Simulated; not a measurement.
# Si2Tm, a composed functional: a self-consistent calculation at fixed positions

Program: an electronic-structure code (development build), plane waves with its own PAW datasets. The cell is a known structure type with other elements put in, then strained and with its atoms displaced. It was generated, and needn't be a real material.

## Input

Lengths are in Å, energies in eV and positions fractional. Keys for the starting density, mixing and convergence are left out.

```yaml
crystal:
  lattice:
    - [3.720667, -0.05143, -0.029419]
    - [-1.904874, 3.236912, -0.067509]
    - [-0.031717, -0.102354, 4.073865]
  atoms:
    - { symbol: Si, position: [0.305024, 0.645355, 0.458681] }
    - { symbol: Si, position: [0.639573, 0.281747, 0.497616] }
    - { symbol: Tm, position: [0.023755, 0.977085, 0.017676] }
kpoints:
  mp_grid: { grid: [6, 6, 5], shift: [0.0, 0.0, 0.5] }
magnetization:
  spin_polarized: false
scf:
  occupations: { method: gaussian, width: 0.0228 }
  lower_state_search: "off"
hamiltonian:
  pseudopotentials: { kind: paw }
  xc: { exchange: { pbe: 0.33, b88: 0.67 }, correlation: pbe }
basis:
  ecutwfc: 420
```

## Result

- Free energy: -14209.2195 eV per cell, -4736.4065 eV per atom (its zero depends on the PAW datasets)
- Energy extrapolated to zero smearing: -14209.2188 eV per cell
- Valence electrons: 31
- k-points at the start of the run: 92
- Spin: not polarised

Electrons near each atom are the smooth valence density's integral over a sphere (radii in Å: Si 1.40, Tm 1.40). The spheres may overlap, only waves up to 11 Å⁻¹ are summed, and the values aren't ionic charges.

| Atom | Electrons |
|---|---|
| Si 1 | 4.21 |
| Si 2 | 4.18 |
| Tm 3 | 21.17 |

Long-wave Fourier components of the smooth valence density, as its integral over the cell times exp(-iG·r), in electrons:

| h k l | d, Å | Re | Im |
|---|---|---|---|
| 0 0 1 | 4.069 | 14.2 | -2.63 |
| 1 -1 0 | 3.258 | 14.2 | -4.71 |
| 0 1 0 | 3.207 | 15.2 | 2.09 |
| 1 0 0 | 3.179 | 14.8 | -2.69 |
| 0 1 -1 | 2.584 | 14.3 | 3.67 |
| 1 -1 1 | 2.557 | 14.0 | -5.53 |
| 1 0 -1 | 2.555 | 15.0 | -0.51 |
| 1 -1 -1 | 2.529 | 14.5 | -2.66 |
| 0 1 1 | 2.459 | 14.3 | 0.64 |
| 1 0 1 | 2.458 | 13.7 | -3.43 |
| 0 0 2 | 2.035 | 11.6 | -2.52 |
| 1 -2 0 | 1.877 | 9.68 | -4.56 |
| 2 -1 0 | 1.860 | 9.55 | -4.62 |
| 1 1 0 | 1.831 | 10.3 | -0.16 |

This state isn't known to be the ground state.
